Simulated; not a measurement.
# Se6Yb2Nd2, PBE: a self-consistent calculation at fixed positions

Program: an electronic-structure code (development build), plane waves with its own PAW datasets. The cell is strained, with displaced atoms. It was generated, and needn't be a real material.

## Input

Lengths are in Å, energies in eV and positions fractional. Keys for the starting density, mixing and convergence are left out.

```yaml
crystal:
  lattice:
    - [3.841163, 0.018502, -0.019128]
    - [1.890419, -6.326875, -0.028725]
    - [0.047128, -0.028958, -9.590776]
  atoms:
    - { symbol: Se, position: [0.085815, 0.814581, 0.750363] }
    - { symbol: Se, position: [0.899047, 0.178343, 0.254796] }
    - { symbol: Yb, position: [0.993848, 0.999803, 0.992943] }
    - { symbol: Yb, position: [0.014944, 0.994616, 0.496954] }
    - { symbol: Se, position: [0.344806, 0.289578, 0.937492] }
    - { symbol: Se, position: [0.620201, 0.734265, 0.440988] }
    - { symbol: Se, position: [0.673481, 0.705616, 0.064433] }
    - { symbol: Se, position: [0.361882, 0.291094, 0.555357] }
    - { symbol: Nd, position: [0.736031, 0.502023, 0.757499] }
    - { symbol: Nd, position: [0.24395, 0.490451, 0.255444] }
kpoints:
  mp_grid: { grid: [5, 3, 2], shift: [0.0, 0.5, 0.0] }
magnetization:
  spin_polarized: false
scf:
  occupations: { method: fermi_dirac }
  lower_state_search: "off"
hamiltonian:
  pseudopotentials: { kind: paw }
  xc: pbe
basis:
  ecutwfc: 420
```

## Result

- Free energy: -75079.4195 eV per cell, -7507.9419 eV per atom (its zero depends on the PAW datasets)
- Energy extrapolated to zero smearing: -75078.7594 eV per cell
- Valence electrons: 172
- k-points at the start of the run: 16
- Spin: not polarised

Electrons near each atom are the smooth valence density's integral over a sphere (radii in Å: Se 1.40, Yb 1.40, Nd 1.40). The spheres may overlap, only waves up to 11 Å⁻¹ are summed, and the values aren't ionic charges.

| Atom | Electrons |
|---|---|
| Se 1 | 15.27 |
| Se 2 | 15.26 |
| Yb 3 | 22.23 |
| Yb 4 | 22.36 |
| Se 5 | 15.19 |
| Se 6 | 15.22 |
| Se 7 | 15.14 |
| Se 8 | 15.12 |
| Nd 9 | 11.55 |
| Nd 10 | 11.54 |

Long-wave Fourier components of the smooth valence density, as its integral over the cell times exp(-iG·r), in electrons:

| h k l | d, Å | Re | Im |
|---|---|---|---|
| 0 0 1 | 9.590 | -0.74 | 0.07 |
| 0 1 0 | 6.336 | 19.7 | 0.79 |
| 0 1 1 | 5.301 | -8.49 | -1.24 |
| 0 1 -1 | 5.272 | 3.68 | -0.07 |
| 0 0 2 | 4.795 | 32.6 | 5.31 |
| 0 1 2 | 3.835 | 37.3 | 3.30 |
| 0 1 -2 | 3.812 | 33.7 | -2.44 |
| 1 0 0 | 3.686 | 26.9 | -0.29 |
| 1 1 0 | 3.666 | 25.3 | 2.13 |
| 1 0 1 | 3.449 | 15.7 | 4.52 |
| 1 1 1 | 3.437 | -13.1 | 3.22 |
| 1 0 -1 | 3.431 | -8.08 | 4.04 |
| 1 1 -1 | 3.412 | 8.54 | 0.07 |
| 0 0 3 | 3.197 | -1.93 | 0.74 |

This state isn't known to be the ground state.
